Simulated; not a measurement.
# Hf2Ge2Te8, r2SCAN: a self-consistent calculation at fixed positions

Program: an electronic-structure code (development build), plane waves with its own PAW datasets. The cell is a slab in vacuum. It was generated, and needn't be a real material.

## Input

Lengths are in Å, energies in eV and positions fractional. Keys for the starting density, mixing and convergence are left out.

```yaml
crystal:
  lattice:
    - [11.132889, 0.0, 0.0]
    - [0.077119, 4.020784, 0.0]
    - [0.0, 0.0, 23.781628]
  atoms:
    - { symbol: Hf, position: [0.743259, 0.050727, 0.61489813] }
    - { symbol: Hf, position: [0.278277, 0.580456, 0.47939425] }
    - { symbol: Ge, position: [0.47928, 0.595154, 0.56397027] }
    - { symbol: Ge, position: [0.976301, 0.03036, 0.52798686] }
    - { symbol: Te, position: [0.763057, 0.138628, 0.35741876] }
    - { symbol: Te, position: [0.238801, 0.009685, 0.38298647] }
    - { symbol: Te, position: [0.972256, 0.561937, 0.64258124] }
    - { symbol: Te, position: [0.419887, 0.075585, 0.44272595] }
    - { symbol: Te, position: [0.715837, 0.622372, 0.52436284] }
    - { symbol: Te, position: [0.188565, 0.188382, 0.56641473] }
    - { symbol: Te, position: [0.012288, 0.519928, 0.45264046] }
    - { symbol: Te, position: [0.482936, 0.08501, 0.63193194] }
kpoints:
  mp_grid: { grid: [2, 5, 1], shift: [0.5, 0.0, 0.0] }
magnetization:
  spin_polarized: false
scf:
  occupations: { method: gaussian, width: 0.0672 }
  lower_state_search: "off"
hamiltonian:
  pseudopotentials: { kind: paw }
  xc: r2scan
efield:
  axis: 3
  dipole_correction: true
  amplitude: 0.161
basis:
  ecutwfc: 500
```

## Result

- Free energy: -96029.9538 eV per cell, -8002.4962 eV per atom (its zero depends on the PAW datasets)
- Energy extrapolated to zero smearing: -96029.9328 eV per cell
- Valence electrons: 208
- k-points at the start of the run: 5
- Spin: not polarised

Electrons near each atom are the smooth valence density's integral over a sphere (radii in Å: Hf 1.40, Ge 1.40, Te 1.40). The spheres may overlap, only waves up to 11 Å⁻¹ are summed, and the values aren't ionic charges.

| Atom | Electrons |
|---|---|
| Hf 1 | 23.64 |
| Hf 2 | 23.99 |
| Ge 3 | 12.88 |
| Ge 4 | 12.77 |
| Te 5 | 13.82 |
| Te 6 | 14.23 |
| Te 7 | 13.98 |
| Te 8 | 14.40 |
| Te 9 | 14.10 |
| Te 10 | 14.19 |
| Te 11 | 14.09 |
| Te 12 | 14.23 |

Long-wave Fourier components of the smooth valence density, as its integral over the cell times exp(-iG·r), in electrons:

| h k l | d, Å | Re | Im |
|---|---|---|---|
| 0 0 1 | 23.782 | -174 | 21.1 |
| 0 0 2 | 11.891 | 92.2 | -30.1 |
| 1 0 0 | 11.131 | 1.20 | -6.08 |
| 1 0 1 | 10.081 | -18.2 | 10.7 |
| 1 0 -1 | 10.081 | 17.1 | 14.5 |
| 1 0 2 | 8.126 | 30.1 | -22.3 |
| 1 0 -2 | 8.126 | -30.2 | -30.1 |
| 0 0 3 | 7.927 | -12.0 | 22.9 |
| 1 0 3 | 6.457 | -35.2 | 29.5 |
| 1 0 -3 | 6.457 | 31.3 | 39.0 |
| 0 0 4 | 5.945 | -28.0 | -5.12 |
| 2 0 0 | 5.565 | -22.2 | 14.9 |
| 2 0 1 | 5.419 | 21.3 | 8.89 |
| 2 0 -1 | 5.419 | 15.1 | -33.1 |

This state isn't known to be the ground state.
